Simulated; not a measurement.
# Si4N6Na2, a composed functional: a self-consistent calculation at fixed positions

Program: an electronic-structure code (development build), plane waves with its own PAW datasets. The cell matches entry 4030500 of the Crystallography Open Database, at 0.984 times its volume per atom.

## Input

Lengths are in Å, energies in eV and positions fractional. Keys for the starting density, mixing and convergence are left out.

```yaml
crystal:
  lattice:
    - [4.708747, 2.736325, 0.0]
    - [4.708747, -2.736325, 0.0]
    - [0.0, 0.0, -4.851979]
  atoms:
    - { symbol: Si, position: [0.019, 0.323, 0.0] }
    - { symbol: Si, position: [0.981, 0.677, 0.5] }
    - { symbol: Si, position: [0.677, 0.981, 0.0] }
    - { symbol: Si, position: [0.323, 0.019, 0.5] }
    - { symbol: "N", position: [0.077, 0.373, 0.627] }
    - { symbol: "N", position: [0.923, 0.627, 0.127] }
    - { symbol: "N", position: [0.627, 0.923, 0.627] }
    - { symbol: "N", position: [0.373, 0.077, 0.127] }
    - { symbol: "N", position: [0.195, 0.805, 0.524] }
    - { symbol: "N", position: [0.805, 0.195, 0.024] }
    - { symbol: Na, position: [0.343, 0.657, 0.025] }
    - { symbol: Na, position: [0.657, 0.343, 0.525] }
kpoints:
  mp_grid: { grid: [4, 4, 4], shift: [0.5, 0.5, 0.0] }
magnetization:
  spin_polarized: false
scf:
  occupations: { method: cold, width: 0.0759 }
  lower_state_search: "off"
hamiltonian:
  pseudopotentials: { kind: paw }
  xc: { exchange: rpw86, correlation: lyp }
basis:
  ecutwfc: 420
```

## Result

- Free energy: -7931.3565 eV per cell, -660.9464 eV per atom (its zero depends on the PAW datasets)
- Energy extrapolated to zero smearing: -7931.3565 eV per cell
- Valence electrons: 64
- k-points at the start of the run: 18
- Spin: not polarised

Electrons near each atom are the smooth valence density's integral over a sphere (radii in Å: Si 1.40, N 1.02, Na 1.40). The spheres may overlap, only waves up to 11 Å⁻¹ are summed, and the values aren't ionic charges.

| Atom | Electrons |
|---|---|
| Si 1 | 5.94 |
| Si 2 | 5.94 |
| Si 3 | 5.94 |
| Si 4 | 5.94 |
| N 5 | 5.39 |
| N 6 | 5.39 |
| N 7 | 5.39 |
| N 8 | 5.39 |
| N 9 | 5.34 |
| N 10 | 5.34 |
| Na 11 | 8.47 |
| Na 12 | 8.47 |

Long-wave Fourier components of the smooth valence density, as its integral over the cell times exp(-iG·r), in electrons:

| h k l | d, Å | Re | Im |
|---|---|---|---|
| 0 1 0 | 4.732 | -1.36 | 0.00 |
| 1 0 0 | 4.732 | -1.36 | 0.00 |
| 1 1 0 | 4.709 | 2.77 | 0.00 |
| 0 1 1 | 3.388 | 2.14 | 3.52 |
| 0 1 -1 | 3.388 | -2.14 | 3.52 |
| 1 0 1 | 3.388 | -2.14 | -3.52 |
| 1 0 -1 | 3.388 | 2.14 | -3.52 |
| 1 -1 0 | 2.736 | -15.2 | 0.00 |
| 2 1 0 | 2.723 | -9.89 | 0.00 |
| 1 2 0 | 2.723 | -9.89 | 0.00 |
| 0 0 2 | 2.426 | 18.9 | -17.5 |
| 1 -1 1 | 2.383 | -5.82 | 8.34 |
| 1 -1 -1 | 2.383 | 5.82 | 8.34 |
| 1 2 1 | 2.375 | -2.26 | 2.83 |

This state isn't known to be the ground state.
